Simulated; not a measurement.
# Mn2PLi2, r2SCAN: a self-consistent calculation at fixed positions

Program: an electronic-structure code (development build), plane waves with its own PAW datasets. The cell is a crystal's, with a point defect. It was generated, and needn't be a real material.

## Input

Lengths are in Å, energies in eV and positions fractional. Keys for the starting density, mixing and convergence are left out.

```yaml
crystal:
  lattice:
    - [4.268984, -0.011281, 1.3e-05]
    - [-0.011281, 4.212431, 0.003811]
    - [1.9e-05, 0.005493, 6.047757]
  atoms:
    - { symbol: Mn, position: [0.982873, 0.009219, 0.00315] }
    - { symbol: Mn, position: [0.496058, 0.495579, 0.990453] }
    - { symbol: P, position: [0.511755, 0.006888, 0.24195] }
    - { symbol: Li, position: [0.006027, 0.991633, 0.475649] }
    - { symbol: Li, position: [0.511101, 0.514716, 0.496007] }
kpoints:
  mp_grid: { grid: [4, 4, 3], shift: [0.5, 0.0, 0.0] }
magnetization:
  spin_polarized: false
scf:
  occupations: { method: fermi_dirac }
  lower_state_search: "off"
hamiltonian:
  pseudopotentials: { kind: paw }
  xc: r2scan
basis:
  ecutwfc: 500
```

## Result

- Free energy: -8971.7764 eV per cell, -1794.3553 eV per atom (its zero depends on the PAW datasets)
- Energy extrapolated to zero smearing: -8971.6195 eV per cell
- Valence electrons: 41
- k-points at the start of the run: 24
- Spin: not polarised

Electrons near each atom are the smooth valence density's integral over a sphere (radii in Å: Mn 1.40, P 1.39, Li 1.40). The spheres may overlap, only waves up to 11 Å⁻¹ are summed, and the values aren't ionic charges.

| Atom | Electrons |
|---|---|
| Mn 1 | 13.98 |
| Mn 2 | 13.96 |
| P 3 | 4.50 |
| Li 4 | 2.56 |
| Li 5 | 2.52 |

Long-wave Fourier components of the smooth valence density, as its integral over the cell times exp(-iG·r), in electrons:

| h k l | d, Å | Re | Im |
|---|---|---|---|
| 0 0 1 | 6.048 | 22.3 | -3.81 |
| 1 0 0 | 4.269 | -3.15 | 1.34 |
| 0 1 0 | 4.212 | 3.05 | -0.88 |
| 1 0 1 | 3.488 | 0.18 | 2.10 |
| 1 0 -1 | 3.488 | -0.25 | -0.31 |
| 0 1 1 | 3.459 | -0.05 | -4.75 |
| 0 1 -1 | 3.454 | 0.10 | 2.23 |
| 0 0 2 | 3.024 | 22.2 | 1.30 |
| 1 -1 0 | 3.006 | 22.3 | 1.63 |
| 1 1 0 | 2.990 | 22.4 | 1.01 |
| 1 -1 -1 | 2.693 | 15.6 | 0.41 |
| 1 -1 1 | 2.691 | 15.7 | 2.93 |
| 1 1 1 | 2.682 | 15.8 | 2.49 |
| 1 1 -1 | 2.679 | 15.6 | 0.02 |

This state isn't known to be the ground state.
